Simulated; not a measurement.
# Cl2N2Zr2, r2SCAN: a self-consistent calculation at fixed positions

Program: an electronic-structure code (development build), plane waves with its own PAW datasets. The cell is strained, with displaced atoms. It was generated, and needn't be a real material.

## Input

Lengths are in Å, energies in eV and positions fractional. Keys for the starting density, mixing and convergence are left out.

```yaml
crystal:
  lattice:
    - [1.746013, 3.059472, -0.018065]
    - [-1.800363, 3.09085, -0.017396]
    - [0.016406, -2.102508, 9.142099]
  atoms:
    - { symbol: Cl, position: [0.383547, 0.382459, 0.162353] }
    - { symbol: Cl, position: [0.619794, 0.610153, 0.840362] }
    - { symbol: "N", position: [0.218517, 0.196727, 0.610161] }
    - { symbol: "N", position: [0.794026, 0.798552, 0.390075] }
    - { symbol: Zr, position: [0.114768, 0.120388, 0.356784] }
    - { symbol: Zr, position: [0.889413, 0.882124, 0.640408] }
kpoints:
  mp_grid: { grid: [6, 6, 2], shift: [0.5, 0.5, 0.5] }
magnetization:
  spin_polarized: false
scf:
  occupations: { method: fermi_dirac, width: 0.0142 }
  lower_state_search: "off"
hamiltonian:
  pseudopotentials: { kind: paw }
  xc: r2scan
basis:
  ecutwfc: 500
```

## Result

- Free energy: -11338.8954 eV per cell, -1889.8159 eV per atom (its zero depends on the PAW datasets)
- Energy extrapolated to zero smearing: -11338.8954 eV per cell
- Valence electrons: 48
- k-points at the start of the run: 36
- Spin: not polarised

Electrons near each atom are the smooth valence density's integral over a sphere (radii in Å: Cl 1.28, N 1.02, Zr 1.40). The spheres may overlap, only waves up to 11 Å⁻¹ are summed, and the values aren't ionic charges.

| Atom | Electrons |
|---|---|
| Cl 1 | 6.29 |
| Cl 2 | 6.28 |
| N 3 | 5.15 |
| N 4 | 5.15 |
| Zr 5 | 10.36 |
| Zr 6 | 10.38 |

Long-wave Fourier components of the smooth valence density, as the integral over the cell of the density times exp(-iG·r), in electrons:

| h k l | d, Å | Re | Im |
|---|---|---|---|
| 0 0 1 | 9.130 | -14.1 | -0.16 |
| 0 0 2 | 4.565 | -6.39 | 0.03 |
| 0 1 0 | 3.074 | 5.65 | -0.16 |
| 1 1 -1 | 3.059 | 5.06 | -0.43 |
| 0 0 3 | 3.043 | 6.98 | 0.47 |
| 1 0 0 | 3.028 | 5.44 | -0.13 |
| 0 1 -1 | 3.023 | -4.22 | -0.08 |
| 1 1 0 | 2.993 | -3.96 | 0.14 |
| 1 0 -1 | 2.980 | -4.14 | 0.22 |
| 1 1 -2 | 2.817 | -14.5 | 0.19 |
| 0 1 1 | 2.815 | -14.5 | -0.07 |
| 1 0 1 | 2.779 | -13.7 | 0.05 |
| 0 1 -2 | 2.701 | 3.57 | 0.55 |
| 1 0 -2 | 2.671 | 3.86 | 0.04 |

This state isn't known to be the ground state.
